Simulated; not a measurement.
# Ba2Co2S4, r2SCAN +U: a self-consistent calculation at fixed positions

Program: an electronic-structure code (development build), plane waves with its own PAW datasets. The cell matches entry 1005029 of the Crystallography Open Database, at 1.024 times its volume per atom.

## Input

Lengths are in Å, energies in eV and positions fractional. Keys for the starting density, mixing and convergence are left out.

```yaml
crystal:
  lattice:
    - [4.60439172, 0.0, 0.0]
    - [0.0, 4.60439172, 0.0]
    - [0.0, 0.0, 9.0132379]
  atoms:
    - { symbol: Ba, position: [0.25, 0.25, 0.6975] }
    - { symbol: Ba, position: [0.75, 0.75, 0.3025] }
    - { symbol: Co, position: [0.25, 0.25, 0.0933] }
    - { symbol: Co, position: [0.75, 0.75, 0.9067] }
    - { symbol: S, position: [0.25, 0.25, 0.3488] }
    - { symbol: S, position: [0.75, 0.75, 0.6512] }
    - { symbol: S, position: [0.75, 0.25, 0.0] }
    - { symbol: S, position: [0.25, 0.75, 0.0] }
kpoints:
  mp_grid: { grid: [4, 4, 2], shift: [0.0, 0.0, 0.5] }
magnetization:
  spin_polarized: true
scf:
  occupations: { method: fermi_dirac }
hamiltonian:
  pseudopotentials: { kind: paw }
  xc: r2scan
  hubbard:
    projectors: all-electron-ortho-atomic
    sites: [{ species: Co, l: d, u_eff: 2.6 }]
basis:
  ecutwfc: 500
```

## Result

- Free energy: -25825.0412 eV per cell, -3228.1301 eV per atom (its zero depends on the PAW datasets)
- Energy extrapolated to zero smearing: -25825.0354 eV per cell
- Valence electrons: 78
- k-points at the start of the run: 16 (the crystal's symmetry wasn't imposed)
- Spin: collinear
- Total spin moment of the cell: about 0.0 μB

Electrons near each atom are the smooth valence density's integral over a sphere (radii in Å: Ba 1.40, Co 1.39, S 1.32). The spheres may overlap, only waves up to 11 Å⁻¹ are summed, and the values aren't ionic charges. The spin moments are the program's own, from other spheres that don't overlap.

| Atom | Electrons | Spin moment, μB |
|---|---|---|
| Ba 1 | 7.33 | -0.01 |
| Ba 2 | 7.33 | 0.01 |
| Co 3 | 16.30 | -2.52 |
| Co 4 | 16.30 | 2.52 |
| S 5 | 5.39 | -0.04 |
| S 6 | 5.39 | 0.04 |
| S 7 | 5.50 | 0.00 |
| S 8 | 5.50 | 0.00 |

Long-wave Fourier components of the smooth valence density, as its integral over the cell times exp(-iG·r), in electrons:

| h k l | d, Å | Re | Im |
|---|---|---|---|
| 0 0 1 | 9.013 | 26.1 | 0.00 |
| 0 0 2 | 4.507 | 7.76 | 0.00 |
| 0 1 1 | 4.100 | -12.2 | 0.00 |
| 0 1 -1 | 4.100 | 12.2 | 0.00 |
| 1 0 1 | 4.100 | -12.2 | 0.00 |
| 1 0 -1 | 4.100 | 12.2 | 0.00 |
| 1 1 0 | 3.256 | -33.7 | 0.00 |
| 1 -1 0 | 3.256 | 33.7 | 0.00 |
| 0 1 2 | 3.221 | -22.7 | 0.00 |
| 0 1 -2 | 3.221 | 22.7 | 0.00 |
| 1 0 2 | 3.221 | -22.7 | 0.00 |
| 1 0 -2 | 3.221 | 22.7 | 0.00 |
| 1 1 1 | 3.062 | -9.82 | -0.02 |
| 1 1 -1 | 3.062 | -9.82 | 0.02 |

This state isn't known to be the ground state.
